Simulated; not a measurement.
# N8Ga4Fe4, PBE: a self-consistent calculation at fixed positions

Program: an electronic-structure code (development build), plane waves with its own PAW datasets. The cell is a known structure type with other elements put in, at an estimated volume. It was generated, and needn't be a real material.

## Input

Lengths are in Å, energies in eV and positions fractional. Keys for the starting density, mixing and convergence are left out.

```yaml
crystal:
  lattice:
    - [5.215917, 0.0, 0.0]
    - [0.0, 6.401823, 0.0]
    - [0.0, 0.0, 4.932132]
  atoms:
    - { symbol: "N", position: [0.04855, 0.09562, 0.3472] }
    - { symbol: "N", position: [0.95145, 0.90438, 0.8472] }
    - { symbol: "N", position: [0.45145, 0.59562, 0.8472] }
    - { symbol: "N", position: [0.54855, 0.40438, 0.3472] }
    - { symbol: "N", position: [0.10859, 0.65527, 0.4102] }
    - { symbol: "N", position: [0.89141, 0.34473, 0.9102] }
    - { symbol: "N", position: [0.39141, 0.15527, 0.9102] }
    - { symbol: "N", position: [0.60859, 0.84473, 0.4102] }
    - { symbol: Ga, position: [0.0693, 0.1249, 0.0] }
    - { symbol: Ga, position: [0.9307, 0.8751, 0.5] }
    - { symbol: Ga, position: [0.4307, 0.6249, 0.5] }
    - { symbol: Ga, position: [0.5693, 0.3751, 0.0] }
    - { symbol: Fe, position: [0.08448, 0.62255, 0.9866] }
    - { symbol: Fe, position: [0.91552, 0.37745, 0.4866] }
    - { symbol: Fe, position: [0.41552, 0.12255, 0.4866] }
    - { symbol: Fe, position: [0.58448, 0.87745, 0.9866] }
kpoints:
  mp_grid: { grid: [4, 3, 4], shift: [0.0, 0.5, 0.0] }
magnetization:
  spin_polarized: false
scf:
  occupations: { method: fermi_dirac }
  lower_state_search: "off"
hamiltonian:
  pseudopotentials: { kind: paw }
  xc: pbe
basis:
  ecutwfc: 420
```

## Result

- Free energy: -36113.5982 eV per cell, -2257.0999 eV per atom (its zero depends on the PAW datasets)
- Energy extrapolated to zero smearing: -36113.3655 eV per cell
- Valence electrons: 156
- k-points at the start of the run: 18
- Spin: not polarised

Electrons near each atom are the smooth valence density's integral over a sphere (radii in Å: N 1.02, Ga 1.40, Fe 1.40). The spheres may overlap, only waves up to 11 Å⁻¹ are summed, and the values aren't ionic charges.

| Atom | Electrons |
|---|---|
| N 1 | 5.20 |
| N 2 | 5.20 |
| N 3 | 5.20 |
| N 4 | 5.20 |
| N 5 | 5.13 |
| N 6 | 5.13 |
| N 7 | 5.13 |
| N 8 | 5.13 |
| Ga 9 | 14.76 |
| Ga 10 | 14.76 |
| Ga 11 | 14.76 |
| Ga 12 | 14.76 |
| Fe 13 | 15.81 |
| Fe 14 | 15.81 |
| Fe 15 | 15.81 |
| Fe 16 | 15.81 |

Long-wave Fourier components of the smooth valence density, as its integral over the cell times exp(-iG·r), in electrons:

| h k l | d, Å | Re | Im |
|---|---|---|---|
| 1 1 0 | 4.044 | 0.14 | 0.00 |
| 1 -1 0 | 4.044 | 0.14 | 0.00 |
| 0 1 1 | 3.907 | -3.29 | 0.75 |
| 0 1 -1 | 3.907 | 3.29 | 0.75 |
| 0 2 0 | 3.201 | 1.30 | 0.00 |
| 1 1 1 | 3.127 | -1.63 | 3.58 |
| 1 1 -1 | 3.127 | 1.63 | 3.58 |
| 1 -1 1 | 3.127 | -1.63 | 3.58 |
| 1 -1 -1 | 3.127 | 1.63 | 3.58 |
| 1 2 0 | 2.728 | -47.4 | 0.00 |
| 1 -2 0 | 2.728 | 47.4 | 0.00 |
| 2 0 0 | 2.608 | 54.4 | 0.00 |
| 0 0 2 | 2.466 | 72.9 | 27.9 |
| 2 1 0 | 2.415 | 12.2 | 0.00 |

This state isn't known to be the ground state.
